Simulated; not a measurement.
# Tl2HgSnSe4, r2SCAN: a self-consistent calculation at fixed positions

Program: an electronic-structure code (development build), plane waves with its own PAW datasets. The cell is a known structure type with other elements put in, at an estimated volume. It was generated, and needn't be a real material.

## Input

Lengths are in Å, energies in eV and positions fractional. Keys for the starting density, mixing and convergence are left out.

```yaml
crystal:
  lattice:
    - [-3.976825, 3.976825, 3.389561]
    - [3.976825, -3.976825, 3.389561]
    - [3.976825, 3.976825, -3.389561]
  atoms:
    - { symbol: Tl, position: [0.5, 0.0, 0.5] }
    - { symbol: Tl, position: [0.0, 0.5, 0.5] }
    - { symbol: Hg, position: [0.5, 0.5, 0.0] }
    - { symbol: Sn, position: [0.0, 0.0, 0.0] }
    - { symbol: Se, position: [0.42321, 0.42321, 0.36514] }
    - { symbol: Se, position: [0.57679, 0.94193, 0.0] }
    - { symbol: Se, position: [0.05807, 0.05807, 0.63486] }
    - { symbol: Se, position: [0.94193, 0.57679, 0.0] }
kpoints:
  mp_grid: { grid: [4, 4, 3], shift: [0.0, 0.0, 0.0] }
magnetization:
  spin_polarized: false
scf:
  occupations: { method: fermi_dirac }
  lower_state_search: "off"
hamiltonian:
  pseudopotentials: { kind: paw }
  xc: r2scan
basis:
  ecutwfc: 500
```

## Result

- Free energy: -64699.4296 eV per cell, -8087.4287 eV per atom (its zero depends on the PAW datasets)
- Energy extrapolated to zero smearing: -64699.4282 eV per cell
- Valence electrons: 124
- k-points at the start of the run: 17
- Spin: not polarised

Electrons near each atom are the smooth valence density's integral over a sphere (radii in Å: Tl 1.40, Hg 1.40, Sn 1.40, Se 1.40). The spheres may overlap, only waves up to 11 Å⁻¹ are summed, and the values aren't ionic charges.

| Atom | Electrons |
|---|---|
| Tl 1 | 11.16 |
| Tl 2 | 11.16 |
| Hg 3 | 18.57 |
| Sn 4 | 12.18 |
| Se 5 | 14.97 |
| Se 6 | 14.97 |
| Se 7 | 14.97 |
| Se 8 | 14.97 |

Long-wave Fourier components of the smooth valence density, as its integral over the cell times exp(-iG·r), in electrons:

| h k l | d, Å | Re | Im |
|---|---|---|---|
| 0 0 1 | 5.624 | 17.2 | 0.00 |
| 1 -1 0 | 5.624 | 17.2 | 0.00 |
| 0 1 0 | 5.159 | -4.29 | 0.00 |
| 0 1 -1 | 5.159 | -4.29 | 0.00 |
| 1 0 0 | 5.159 | -4.29 | 0.00 |
| 1 0 -1 | 5.159 | -4.29 | 0.00 |
| 1 -1 1 | 3.977 | 9.00 | 0.00 |
| 1 -1 -1 | 3.977 | 9.00 | 0.00 |
| 1 1 -1 | 3.390 | -8.62 | 0.00 |
| 0 1 1 | 3.150 | -5.31 | 30.7 |
| 0 1 -2 | 3.150 | -5.31 | 30.7 |
| 1 0 1 | 3.150 | -5.31 | 30.7 |
| 1 0 -2 | 3.150 | -5.31 | 30.7 |
| 1 -2 0 | 3.150 | -5.31 | 30.7 |

This state isn't known to be the ground state.
